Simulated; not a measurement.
# KO3N, r2SCAN: a self-consistent calculation at fixed positions

Program: an electronic-structure code (development build), plane waves with its own PAW datasets. The cell is a crystal's, with a point defect. It was generated, and needn't be a real material.

## Input

Lengths are in Å, energies in eV and positions fractional. Keys for the starting density, mixing and convergence are left out.

```yaml
crystal:
  lattice:
    - [2.709692, 1.575957, 2.931067]
    - [-2.697511, 1.561643, 2.927451]
    - [-0.006305, -3.126949, 2.923581]
  atoms:
    - { symbol: K, position: [0.495026, 0.494877, 0.505815] }
    - { symbol: O, position: [0.067951, 0.071202, 0.069298] }
    - { symbol: "N", position: [0.935329, 0.930942, 0.319328] }
    - { symbol: O, position: [0.335422, 0.929562, 0.932313] }
    - { symbol: O, position: [0.932973, 0.32507, 0.927321] }
kpoints:
  mp_grid: { grid: [4, 4, 4], shift: [0.0, 0.0, 0.0] }
magnetization:
  spin_polarized: false
scf:
  occupations: { method: fermi_dirac, width: 0.0739 }
  lower_state_search: "off"
hamiltonian:
  pseudopotentials: { kind: paw }
  xc: r2scan
basis:
  ecutwfc: 500
```

## Result

- Free energy: -3622.0521 eV per cell, -724.4104 eV per atom (its zero depends on the PAW datasets)
- Energy extrapolated to zero smearing: -3622.0520 eV per cell
- Valence electrons: 32
- k-points at the start of the run: 36
- Spin: not polarised

Electrons near each atom are the smooth valence density's integral over a sphere (radii in Å: K 1.40, O 0.95, N 1.02). The spheres may overlap, only waves up to 11 Å⁻¹ are summed, and the values aren't ionic charges.

| Atom | Electrons |
|---|---|
| K 1 | 7.86 |
| O 2 | 6.89 |
| N 3 | 5.50 |
| O 4 | 5.98 |
| O 5 | 6.10 |

Long-wave Fourier components of the smooth valence density, as the integral over the cell of the density times exp(-iG·r), in electrons:

| h k l | d, Å | Re | Im |
|---|---|---|---|
| 1 0 0 | 4.146 | 3.61 | -2.79 |
| 0 0 1 | 4.137 | 5.32 | -1.03 |
| 0 1 0 | 4.127 | 3.81 | -2.81 |
| 1 1 0 | 3.211 | 9.71 | -9.17 |
| 0 1 1 | 3.204 | 10.9 | -7.79 |
| 1 0 1 | 3.201 | 10.3 | -7.67 |
| 1 1 1 | 2.927 | 0.47 | -15.1 |
| 1 0 -1 | 2.715 | 6.41 | -0.14 |
| 1 -1 0 | 2.704 | 4.25 | 0.27 |
| 0 1 -1 | 2.703 | 6.40 | -0.15 |
| 1 1 -1 | 2.270 | -6.67 | -7.02 |
| 1 -1 -1 | 2.267 | -6.84 | 6.07 |
| 1 -1 1 | 2.259 | -7.18 | -5.49 |
| 2 0 0 | 2.073 | 7.06 | 4.72 |

This state isn't known to be the ground state.
